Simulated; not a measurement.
# Cl2Na6, PBE: a self-consistent calculation at fixed positions

Program: an electronic-structure code (development build), plane waves with its own PAW datasets. The cell is a known structure type with other elements put in, at an estimated volume, with no exact symmetry. It was generated, and needn't be a real material.

## Input

Lengths are in Å, energies in eV and positions fractional. Keys for the starting density, mixing and convergence are left out.

```yaml
crystal:
  lattice:
    - [5.2087563, 0.04358259, -0.04285928]
    - [-2.56663455, 4.50651882, -0.00544032]
    - [-0.07566127, -0.05477136, 9.06367124]
  atoms:
    - { symbol: Cl, position: [0.303414, 0.629632, 0.234378] }
    - { symbol: Cl, position: [0.724188, 0.371146, 0.751395] }
    - { symbol: Na, position: [0.982937, 0.012955, 0.288577] }
    - { symbol: Na, position: [0.98314, 0.991672, 0.767656] }
    - { symbol: Na, position: [0.285358, 0.686325, 0.598653] }
    - { symbol: Na, position: [0.692432, 0.306517, 0.068812] }
    - { symbol: Na, position: [0.385182, 0.637817, 0.899333] }
    - { symbol: Na, position: [0.716887, 0.379258, 0.397344] }
kpoints:
  mp_grid: { grid: [4, 4, 2], shift: [0.0, 0.0, 0.0] }
magnetization:
  spin_polarized: false
scf:
  occupations: { method: fermi_dirac }
  lower_state_search: "off"
hamiltonian:
  pseudopotentials: { kind: paw }
  xc: pbe
basis:
  ecutwfc: 420
```

## Result

- Free energy: -11081.3869 eV per cell, -1385.1734 eV per atom (its zero depends on the PAW datasets)
- Energy extrapolated to zero smearing: -11081.3349 eV per cell
- Valence electrons: 68
- k-points at the start of the run: 20
- Spin: not polarised

Electrons near each atom are the smooth valence density's integral over a sphere (radii in Å: Cl 1.28, Na 1.40). The spheres may overlap, only waves up to 11 Å⁻¹ are summed, and the values aren't ionic charges.

| Atom | Electrons |
|---|---|
| Cl 1 | 6.17 |
| Cl 2 | 6.19 |
| Na 3 | 8.26 |
| Na 4 | 8.28 |
| Na 5 | 8.25 |
| Na 6 | 8.24 |
| Na 7 | 8.27 |
| Na 8 | 8.25 |

Long-wave Fourier components of the smooth valence density, as its integral over the cell times exp(-iG·r), in electrons:

| h k l | d, Å | Re | Im |
|---|---|---|---|
| 0 0 1 | 9.062 | 0.44 | 1.52 |
| 1 0 0 | 4.547 | 1.02 | 3.93 |
| 0 0 2 | 4.531 | -12.5 | 5.85 |
| 0 1 0 | 4.528 | -7.89 | 0.26 |
| 1 -1 0 | 4.482 | -6.35 | 2.87 |
| 1 0 -1 | 4.098 | -10.2 | 3.12 |
| 0 1 -1 | 4.069 | 6.17 | -2.67 |
| 1 0 1 | 4.032 | -0.58 | 0.69 |
| 0 1 1 | 4.031 | -7.93 | -2.74 |
| 1 -1 -1 | 4.031 | 5.06 | 2.48 |
| 1 -1 1 | 4.005 | -1.85 | 3.83 |
| 1 0 -2 | 3.243 | -9.83 | -1.01 |
| 0 1 -2 | 3.222 | -13.7 | -2.15 |
| 1 -1 -2 | 3.200 | -14.0 | -13.4 |

This state isn't known to be the ground state.
